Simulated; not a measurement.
# Ni2YbSi2, r2SCAN0: a self-consistent calculation at fixed positions

Program: an electronic-structure code (development build), plane waves with its own PAW datasets. The cell is a known structure type with other elements put in, at an estimated volume. It was generated, and needn't be a real material.

## Input

Lengths are in Å, energies in eV and positions fractional. Keys for the starting density, mixing and convergence are left out.

```yaml
crystal:
  lattice:
    - [0.0, 4.016878, 0.0]
    - [4.016878, 0.0, 0.0]
    - [2.008439, 2.008439, -4.598272]
  atoms:
    - { symbol: Ni, position: [0.75, 0.25, 0.5] }
    - { symbol: Ni, position: [0.25, 0.75, 0.5] }
    - { symbol: Yb, position: [0.0, 0.0, 0.0] }
    - { symbol: Si, position: [0.375, 0.375, 0.25] }
    - { symbol: Si, position: [0.625, 0.625, 0.75] }
kpoints:
  mp_grid: { grid: [3, 3, 2], shift: [0, 0, 0] }
magnetization:
  spin_polarized: false
scf:
  occupations: { method: fermi_dirac, width: 0.0252 }
hamiltonian:
  pseudopotentials: { kind: paw }
  xc: r2scan0
basis:
  ecutwfc: 500
```

## Result

The hybrid ran on the mesh above. Its free energy and density were then corrected to a 5×5×4 mesh, by adding the change that an r2SCAN run showed between the two meshes.

- Free energy: -26765.8551 eV per cell, -5353.1710 eV per atom (its zero depends on the PAW datasets)
- Valence electrons: 68
- k-points at the start of the run: 8
- Spin: not polarised

Electrons near each atom are the smooth valence density's integral over a sphere (radii in Å: Ni 1.38, Yb 1.40, Si 1.40). The spheres may overlap, only waves up to 11 Å⁻¹ are summed, and the values aren't ionic charges.

| Atom | Electrons |
|---|---|
| Ni 1 | 18.04 |
| Ni 2 | 18.04 |
| Yb 3 | 22.19 |
| Si 4 | 3.74 |
| Si 5 | 3.74 |

Long-wave Fourier components of the smooth valence density, as its integral over the cell times exp(-iG·r), in electrons:

| h k l | d, Å | Re | Im |
|---|---|---|---|
| 0 0 1 | 4.598 | -11.8 | 0.00 |
| 0 1 0 | 3.681 | 15.9 | 0.00 |
| 0 1 1 | 3.681 | 15.9 | 0.00 |
| 1 0 0 | 3.681 | 15.9 | 0.00 |
| 1 0 1 | 3.681 | 15.9 | 0.00 |
| 1 1 1 | 2.840 | -8.91 | 0.00 |
| 1 -1 0 | 2.840 | -8.92 | 0.00 |
| 0 1 2 | 2.437 | 15.0 | 0.00 |
| 0 1 -1 | 2.437 | 15.0 | 0.00 |
| 1 0 2 | 2.437 | 15.0 | 0.00 |
| 1 0 -1 | 2.437 | 15.0 | 0.00 |
| 1 1 0 | 2.417 | 38.5 | 0.00 |
| 1 1 2 | 2.417 | 38.5 | 0.00 |
| 1 -1 1 | 2.417 | 38.5 | 0.00 |

This state isn't known to be the ground state.
